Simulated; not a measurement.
# Bi2Cd2Br2Se4, a composed functional: a self-consistent calculation at fixed positions

Program: an electronic-structure code (development build), plane waves with its own PAW datasets. The cell is a known structure type with other elements put in, then strained and with its atoms displaced. It was generated, and needn't be a real material.

## Input

Lengths are in Å, energies in eV and positions fractional. Keys for the starting density, mixing and convergence are left out.

```yaml
crystal:
  lattice:
    - [-0.003443, 4.222272, -0.001184]
    - [6.440338, -2.116704, 0.199933]
    - [-0.116796, 0.002675, -9.912695]
  atoms:
    - { symbol: Bi, position: [0.283236, 0.549665, 0.302167] }
    - { symbol: Bi, position: [0.776213, 0.449293, 0.683768] }
    - { symbol: Cd, position: [0.009448, 0.999741, 0.50457] }
    - { symbol: Cd, position: [0.993518, 0.002778, 0.996713] }
    - { symbol: Br, position: [0.614284, 0.279444, 0.063551] }
    - { symbol: Br, position: [0.380325, 0.740635, 0.934129] }
    - { symbol: Se, position: [0.937338, 0.837416, 0.257662] }
    - { symbol: Se, position: [0.067394, 0.153808, 0.746856] }
    - { symbol: Se, position: [0.373398, 0.713134, 0.5546] }
    - { symbol: Se, position: [0.634583, 0.288827, 0.444984] }
kpoints:
  mp_grid: { grid: [5, 3, 2], shift: [0.5, 0.0, 0.0] }
magnetization:
  spin_polarized: false
scf:
  occupations: { method: fermi_dirac, width: 0.1441 }
  lower_state_search: "off"
hamiltonian:
  pseudopotentials: { kind: paw }
  xc: { exchange: { pbe: 0.76, b88: 0.24 }, correlation: pbe }
basis:
  ecutwfc: 420
```

## Result

- Free energy: -68796.4786 eV per cell, -6879.6479 eV per atom (its zero depends on the PAW datasets)
- Energy extrapolated to zero smearing: -68796.4765 eV per cell
- Valence electrons: 148
- k-points at the start of the run: 16
- Spin: not polarised

Electrons near each atom are the smooth valence density's integral over a sphere (radii in Å: Bi 1.40, Cd 1.40, Br 1.40, Se 1.40). The spheres may overlap, only waves up to 11 Å⁻¹ are summed, and the values aren't ionic charges.

| Atom | Electrons |
|---|---|
| Bi 1 | 12.66 |
| Bi 2 | 12.73 |
| Cd 3 | 18.73 |
| Cd 4 | 18.59 |
| Br 5 | 6.06 |
| Br 6 | 6.08 |
| Se 7 | 15.00 |
| Se 8 | 15.05 |
| Se 9 | 15.05 |
| Se 10 | 15.08 |

Long-wave Fourier components of the smooth valence density, as its integral over the cell times exp(-iG·r), in electrons:

| h k l | d, Å | Re | Im |
|---|---|---|---|
| 0 0 1 | 9.904 | -28.1 | 0.58 |
| 0 1 0 | 6.436 | 19.7 | 0.19 |
| 0 1 -1 | 5.505 | -4.29 | -2.59 |
| 0 1 1 | 5.294 | 29.4 | 1.85 |
| 0 0 2 | 4.952 | 18.0 | -0.81 |
| 1 -1 0 | 4.014 | 27.8 | 0.00 |
| 1 0 0 | 4.010 | 30.4 | -0.21 |
| 0 1 -2 | 4.008 | 22.2 | -2.45 |
| 0 1 2 | 3.846 | 29.5 | 0.69 |
| 1 -1 1 | 3.738 | 3.50 | -0.07 |
| 1 0 -1 | 3.734 | 8.95 | -3.62 |
| 1 -1 -1 | 3.702 | 16.3 | 3.62 |
| 1 0 1 | 3.700 | 10.1 | 3.86 |
| 0 0 3 | 3.301 | 8.14 | 4.01 |

This state isn't known to be the ground state.
